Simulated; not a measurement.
# Tm2As4Au2, PBE: a self-consistent calculation at fixed positions

Program: an electronic-structure code (development build), plane waves with its own PAW datasets. The cell is a known structure type with other elements put in, then strained and with its atoms displaced. It was generated, and needn't be a real material.

## Input

Lengths are in Å, energies in eV and positions fractional. Keys for the starting density, mixing and convergence are left out.

```yaml
crystal:
  lattice:
    - [3.923353, 0.026795, -0.020411]
    - [0.026795, 3.773196, -0.018686]
    - [-0.051784, -0.047408, 9.798332]
  atoms:
    - { symbol: Tm, position: [0.287204, 0.241047, 0.253217] }
    - { symbol: Tm, position: [0.777586, 0.755794, 0.757088] }
    - { symbol: As, position: [0.718278, 0.246885, 0.997676] }
    - { symbol: As, position: [0.190142, 0.729712, 0.011248] }
    - { symbol: As, position: [0.717735, 0.758131, 0.305687] }
    - { symbol: As, position: [0.180194, 0.225831, 0.656783] }
    - { symbol: Au, position: [0.676614, 0.246803, 0.520256] }
    - { symbol: Au, position: [0.309933, 0.789256, 0.490453] }
kpoints:
  mp_grid: { grid: [5, 5, 2], shift: [0.0, 0.0, 0.5] }
magnetization:
  spin_polarized: false
scf:
  occupations: { method: fermi_dirac }
  lower_state_search: "off"
hamiltonian:
  pseudopotentials: { kind: paw }
  xc: pbe
basis:
  ecutwfc: 420
```

## Result

- Free energy: -71546.2971 eV per cell, -8943.2871 eV per atom (its zero depends on the PAW datasets)
- Energy extrapolated to zero smearing: -71545.9683 eV per cell
- Valence electrons: 144
- k-points at the start of the run: 25
- Spin: not polarised

Electrons near each atom are the smooth valence density's integral over a sphere (radii in Å: Tm 1.40, As 1.40, Au 1.40). The spheres may overlap, only waves up to 11 Å⁻¹ are summed, and the values aren't ionic charges.

| Atom | Electrons |
|---|---|
| Tm 1 | 21.17 |
| Tm 2 | 21.08 |
| As 3 | 14.04 |
| As 4 | 14.03 |
| As 5 | 14.45 |
| As 6 | 14.82 |
| Au 7 | 18.60 |
| Au 8 | 18.58 |

Long-wave Fourier components of the smooth valence density, as its integral over the cell times exp(-iG·r), in electrons:

| h k l | d, Å | Re | Im |
|---|---|---|---|
| 0 0 1 | 9.798 | -19.6 | -1.15 |
| 0 0 2 | 4.899 | 2.23 | -4.45 |
| 1 0 0 | 3.923 | -7.97 | 1.19 |
| 0 1 0 | 3.773 | 6.40 | -0.39 |
| 1 0 -1 | 3.655 | 29.6 | -8.43 |
| 1 0 1 | 3.629 | -7.21 | 16.5 |
| 0 1 -1 | 3.532 | 5.55 | 3.08 |
| 0 1 1 | 3.509 | -17.1 | 4.01 |
| 0 0 3 | 3.266 | 15.4 | 8.12 |
| 1 0 -2 | 3.078 | 6.29 | 0.74 |
| 1 0 2 | 3.047 | -20.1 | -9.22 |
| 0 1 -2 | 3.003 | 18.5 | -3.50 |
| 0 1 2 | 2.975 | -19.3 | -4.46 |
| 1 1 0 | 2.738 | -10.7 | 4.37 |

This state isn't known to be the ground state.
